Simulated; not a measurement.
# CaTiO3, B3LYP: a self-consistent calculation at fixed positions

Program: an electronic-structure code (development build), plane waves with its own PAW datasets. The cell matches entry 1011211 of the Crystallography Open Database, at 1.037 times its volume per atom.

## Input

Lengths are in Å, energies in eV and positions fractional. Keys for the starting density, mixing and convergence are left out.

```yaml
crystal:
  lattice:
    - [3.84166982, 0.0, 0.0]
    - [0.0, 3.84166982, 0.0]
    - [0.0, 0.0, 3.84166982]
  atoms:
    - { symbol: Ca, position: [0.0, 0.0, 0.0] }
    - { symbol: Ti, position: [0.5, 0.5, 0.5], spin: 1.0 }
    - { symbol: O, position: [0.5, 0.5, 0.0] }
    - { symbol: O, position: [0.0, 0.5, 0.5] }
    - { symbol: O, position: [0.5, 0.0, 0.5] }
kpoints:
  mp_grid: { grid: [3, 3, 3], shift: [0, 0, 0] }
magnetization:
  spin_polarized: true
scf:
  occupations: { method: fermi_dirac }
hamiltonian:
  pseudopotentials: { kind: paw }
  xc: b3lyp
basis:
  ecutwfc: 420
```

## Result

The hybrid ran on the mesh above. Its free energy and density were then corrected to a 5×5×5 mesh, by adding the change that a BLYP run showed between the two meshes.

- Free energy: -6045.1049 eV per cell, -1209.0210 eV per atom (its zero depends on the PAW datasets)
- Valence electrons: 40
- k-points at the start of the run: 4
- Spin: collinear, with every site's spin moment under 0.01 μB

Electrons near each atom are the smooth valence density's integral over a sphere (radii in Å: Ca 1.40, Ti 1.40, O 0.95). The spheres may overlap, only waves up to 11 Å⁻¹ are summed, and the values aren't ionic charges.

| Atom | Electrons |
|---|---|
| Ca 1 | 8.33 |
| Ti 2 | 12.29 |
| O 3 | 5.81 |
| O 4 | 5.81 |
| O 5 | 5.81 |

Long-wave Fourier components of the smooth valence density, as its integral over the cell times exp(-iG·r), in electrons:

| h k l | d, Å | Re | Im |
|---|---|---|---|
| 0 0 1 | 3.842 | -6.89 | 0.00 |
| 0 1 0 | 3.842 | -6.89 | 0.00 |
| 1 0 0 | 3.842 | -6.89 | 0.00 |
| 0 1 1 | 2.716 | 7.40 | 0.00 |
| 0 1 -1 | 2.716 | 7.40 | 0.00 |
| 1 0 1 | 2.716 | 7.40 | 0.00 |
| 1 0 -1 | 2.716 | 7.40 | 0.00 |
| 1 1 0 | 2.716 | 7.40 | 0.00 |
| 1 -1 0 | 2.716 | 7.40 | 0.00 |
| 1 1 1 | 2.218 | 9.28 | 0.00 |
| 1 1 -1 | 2.218 | 9.28 | 0.00 |
| 1 -1 1 | 2.218 | 9.28 | 0.00 |
| 1 -1 -1 | 2.218 | 9.28 | 0.00 |
| 0 0 2 | 1.921 | 16.5 | 0.00 |

This state isn't known to be the ground state. A hybrid can settle in a wrong state on a partly filled d or f shell, so these values are doubtful.
